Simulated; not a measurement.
# Lu2Cr2O8, a composed functional: a self-consistent calculation at fixed positions

Program: an electronic-structure code (development build), plane waves with its own PAW datasets. The cell is strained, with displaced atoms. It was generated, and needn't be a real material.

## Input

Lengths are in Å, energies in eV and positions fractional. Keys for the starting density, mixing and convergence are left out.

```yaml
crystal:
  lattice:
    - [-3.474261, 3.468771, 3.029469]
    - [3.505617, -3.494742, 3.094443]
    - [3.441344, 3.461826, -3.058904]
  atoms:
    - { symbol: Lu, position: [0.001567, 0.996272, 0.013389] }
    - { symbol: Lu, position: [0.751259, 0.25118, 0.497265] }
    - { symbol: Cr, position: [0.492573, 0.492741, 0.97683] }
    - { symbol: Cr, position: [0.262684, 0.746478, 0.495193] }
    - { symbol: O, position: [0.529755, 0.340296, 0.179449] }
    - { symbol: O, position: [0.075729, 0.377556, 0.313526] }
    - { symbol: O, position: [0.141453, 0.327844, 0.809364] }
    - { symbol: O, position: [0.082778, 0.771307, 0.690565] }
    - { symbol: O, position: [0.243928, 0.93037, 0.32735] }
    - { symbol: O, position: [0.674101, 0.484684, 0.818739] }
    - { symbol: O, position: [0.630061, 0.916329, 0.700229] }
    - { symbol: O, position: [0.65614, 0.848224, 0.174298] }
kpoints:
  mp_grid: { grid: [4, 4, 4], shift: [0.0, 0.5, 0.0] }
magnetization:
  spin_polarized: false
scf:
  occupations: { method: fermi_dirac, width: 0.0134 }
  lower_state_search: "off"
hamiltonian:
  pseudopotentials: { kind: paw }
  xc: { exchange: r2scan, correlation: pbe }
basis:
  ecutwfc: 500
```

## Result

- Free energy: -40807.9433 eV per cell, -3400.6619 eV per atom (its zero depends on the PAW datasets)
- Energy extrapolated to zero smearing: -40807.9382 eV per cell
- Valence electrons: 126
- k-points at the start of the run: 32
- Spin: not polarised

Electrons near each atom are the smooth valence density's integral over a sphere (radii in Å: Lu 1.40, Cr 1.40, O 0.95). The spheres may overlap, only waves up to 11 Å⁻¹ are summed, and the values aren't ionic charges.

| Atom | Electrons |
|---|---|
| Lu 1 | 23.05 |
| Lu 2 | 22.94 |
| Cr 3 | 17.09 |
| Cr 4 | 16.00 |
| O 5 | 5.79 |
| O 6 | 5.81 |
| O 7 | 5.86 |
| O 8 | 5.75 |
| O 9 | 5.85 |
| O 10 | 5.92 |
| O 11 | 5.79 |
| O 12 | 5.80 |

Long-wave Fourier components of the smooth valence density, as its integral over the cell times exp(-iG·r), in electrons:

| h k l | d, Å | Re | Im |
|---|---|---|---|
| 1 -1 0 | 4.929 | 0.99 | 0.91 |
| 0 0 1 | 4.883 | 0.56 | -0.15 |
| 0 1 0 | 4.617 | 7.76 | -8.18 |
| 0 1 -1 | 4.608 | 8.64 | 11.3 |
| 1 0 -1 | 4.571 | 7.89 | -5.19 |
| 1 0 0 | 4.570 | 7.28 | 8.12 |
| 1 -1 -1 | 3.473 | 62.3 | -2.29 |
| 1 -1 1 | 3.465 | 61.9 | -0.18 |
| 1 1 -1 | 3.062 | 1.75 | 2.91 |
| 1 -2 0 | 2.792 | 2.13 | -1.64 |
| 1 -2 1 | 2.788 | 0.34 | 0.17 |
| 0 1 1 | 2.767 | 0.40 | -0.69 |
| 2 -1 -1 | 2.763 | 0.32 | 3.90 |
| 0 1 -2 | 2.761 | 0.46 | 3.41 |

This state isn't known to be the ground state.
